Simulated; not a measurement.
# IrCo, a composed functional +U: a self-consistent calculation at fixed positions

Program: an electronic-structure code (development build), plane waves with its own PAW datasets. The cell is a known structure type with other elements put in, then strained and with its atoms displaced. It was generated, and needn't be a real material.

## Input

Lengths are in Å, energies in eV and positions fractional. Keys for the starting density, mixing and convergence are left out.

```yaml
crystal:
  lattice:
    - [2.935601, -0.00094, -0.000306]
    - [-0.00094, 2.93585, -0.000339]
    - [-0.000306, -0.000339, 2.934765]
  atoms:
    - { symbol: Ir, position: [0.518199, 0.531129, 0.454925] }
    - { symbol: Co, position: [0.030985, 0.967695, 0.024097] }
kpoints:
  mp_grid: { grid: [6, 6, 6], shift: [0.5, 0.5, 0.5] }
magnetization:
  spin_polarized: false
scf:
  occupations: { method: fermi_dirac, width: 0.0373 }
  lower_state_search: "off"
hamiltonian:
  pseudopotentials: { kind: paw }
  xc:
    exchange: { pbe: { weight: 1.0, kappa: 0.783, mu: 0.2174 } }
    correlation: pbe
  hubbard:
    projectors: atomic
    sites: [{ species: Co, l: d, u: 5.58, j: 0.71 }]
basis:
  ecutwfc: 420
```

## Result

- Free energy: -17052.2390 eV per cell, -8526.1195 eV per atom (its zero depends on the PAW datasets)
- Energy extrapolated to zero smearing: -17052.2328 eV per cell
- Valence electrons: 34
- k-points at the start of the run: 108
- Spin: not polarised

Electrons near each atom are the smooth valence density's integral over a sphere (radii in Å: Ir 1.40, Co 1.39). The spheres may overlap, only waves up to 11 Å⁻¹ are summed, and the values aren't ionic charges.

| Atom | Electrons |
|---|---|
| Ir 1 | 16.10 |
| Co 2 | 17.40 |

Eigenvalues of the Hubbard occupation matrices (for one spin):

- Co 2 3d: 0.72 0.74 0.75 0.96 0.96

Long-wave Fourier components of the smooth valence density, as its integral over the cell times exp(-iG·r), in electrons:

| h k l | d, Å | Re | Im |
|---|---|---|---|
| 0 1 0 | 2.936 | 2.78 | 4.44 |
| 1 0 0 | 2.936 | 2.68 | -1.33 |
| 0 0 1 | 2.935 | 3.10 | -4.63 |
| 1 -1 0 | 2.076 | 15.1 | -3.35 |
| 0 1 -1 | 2.076 | 14.6 | 0.67 |
| 1 0 -1 | 2.076 | 15.4 | -2.75 |
| 0 1 1 | 2.075 | 15.9 | 1.04 |
| 1 0 1 | 2.075 | 15.2 | -2.36 |
| 1 1 0 | 2.075 | 15.6 | -1.75 |
| 1 -1 1 | 1.695 | 3.22 | -5.68 |
| 1 -1 -1 | 1.695 | 3.99 | -1.19 |
| 1 1 -1 | 1.695 | 4.74 | 3.53 |
| 1 1 1 | 1.694 | 4.07 | -1.06 |
| 0 2 0 | 1.468 | 8.88 | 1.71 |

This state isn't known to be the ground state.
